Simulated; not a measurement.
# Bi2O4ISm, r2SCAN +U: a self-consistent calculation at fixed positions

Program: an electronic-structure code (development build), plane waves with its own PAW datasets. The cell is strained, with displaced atoms. It was generated, and needn't be a real material.

## Input

Lengths are in Å, energies in eV and positions fractional. Keys for the starting density, mixing and convergence are left out.

```yaml
crystal:
  lattice:
    - [3.889815, 0.081113, -0.012319]
    - [0.081113, 4.096028, 0.045559]
    - [-0.030017, 0.111009, 9.810874]
  atoms:
    - { symbol: Bi, position: [0.502447, 0.509545, 0.74068] }
    - { symbol: Bi, position: [0.478798, 0.507652, 0.268901] }
    - { symbol: O, position: [0.538189, 0.025064, 0.859162] }
    - { symbol: O, position: [0.985604, 0.498522, 0.857503] }
    - { symbol: O, position: [0.500363, 0.973789, 0.139261] }
    - { symbol: O, position: [0.997187, 0.490699, 0.144701] }
    - { symbol: I, position: [0.000351, 0.012491, 0.48938] }
    - { symbol: Sm, position: [0.979688, 0.992008, 0.005801], spin: 5.0 }
kpoints:
  mp_grid: { grid: [5, 5, 2], shift: [0.5, 0.0, 0.5] }
magnetization:
  spin_polarized: true
scf:
  occupations: { method: fermi_dirac, width: 0.1143 }
  lower_state_search: "off"
hamiltonian:
  pseudopotentials: { kind: paw }
  xc: r2scan
  hubbard:
    projectors: all-electron-ortho-atomic
    sites: [{ l: f, u: 4.59, j: 0.54, site: 7 }]
    double_counting: amf
basis:
  ecutwfc: 500
```

## Result

- Free energy: -42892.6348 eV per cell, -5361.5793 eV per atom (its zero depends on the PAW datasets)
- Energy extrapolated to zero smearing: -42892.6347 eV per cell
- Valence electrons: 87
- k-points at the start of the run: 25
- Spin: collinear
- Total spin moment of the cell: about 1.0 μB

Electrons near each atom are the smooth valence density's integral over a sphere (radii in Å: Bi 1.40, O 0.95, I 1.40, Sm 1.40). The spheres may overlap, only waves up to 11 Å⁻¹ are summed, and the values aren't ionic charges. The spin moments are the program's own, from other spheres that don't overlap.

| Atom | Electrons | Spin moment, μB |
|---|---|---|
| Bi 1 | 12.61 | 0.00 |
| Bi 2 | 12.58 | 0.00 |
| O 3 | 5.68 | 0.01 |
| O 4 | 5.68 | 0.00 |
| O 5 | 5.68 | 0.01 |
| O 6 | 5.67 | 0.00 |
| I 7 | 15.13 | 0.00 |
| Sm 8 | 13.64 | 0.95 |

Eigenvalues of the Hubbard occupation matrices (spin up; spin down):

- Sm 8 4f: 0.00 0.01 0.02 0.04 1.00 1.00 1.00; 0.01 0.01 0.01 0.03 0.06 1.00 1.00

Long-wave Fourier components of the smooth valence density, as its integral over the cell times exp(-iG·r), in electrons:

| h k l | d, Å | Re | Im |
|---|---|---|---|
| 0 0 1 | 9.809 | 11.1 | -1.56 |
| 0 0 2 | 4.904 | -0.98 | 2.28 |
| 0 1 0 | 4.093 | 3.33 | 0.33 |
| 1 0 0 | 3.887 | 3.55 | 1.97 |
| 0 1 1 | 3.808 | 1.24 | 0.04 |
| 0 1 -1 | 3.747 | -0.52 | 2.32 |
| 1 0 -1 | 3.623 | 2.51 | 3.81 |
| 1 0 1 | 3.605 | -2.47 | 1.30 |
| 0 0 3 | 3.270 | -14.0 | -3.57 |
| 0 1 2 | 3.178 | 37.7 | -1.42 |
| 0 1 -2 | 3.108 | 34.1 | -0.87 |
| 1 0 -2 | 3.057 | 35.1 | 1.66 |
| 1 0 2 | 3.036 | 32.8 | 1.63 |
| 1 1 0 | 2.878 | 15.5 | 0.98 |

This state isn't known to be the ground state. An open f shell has many self-consistent states, and a run often ends in a higher one.
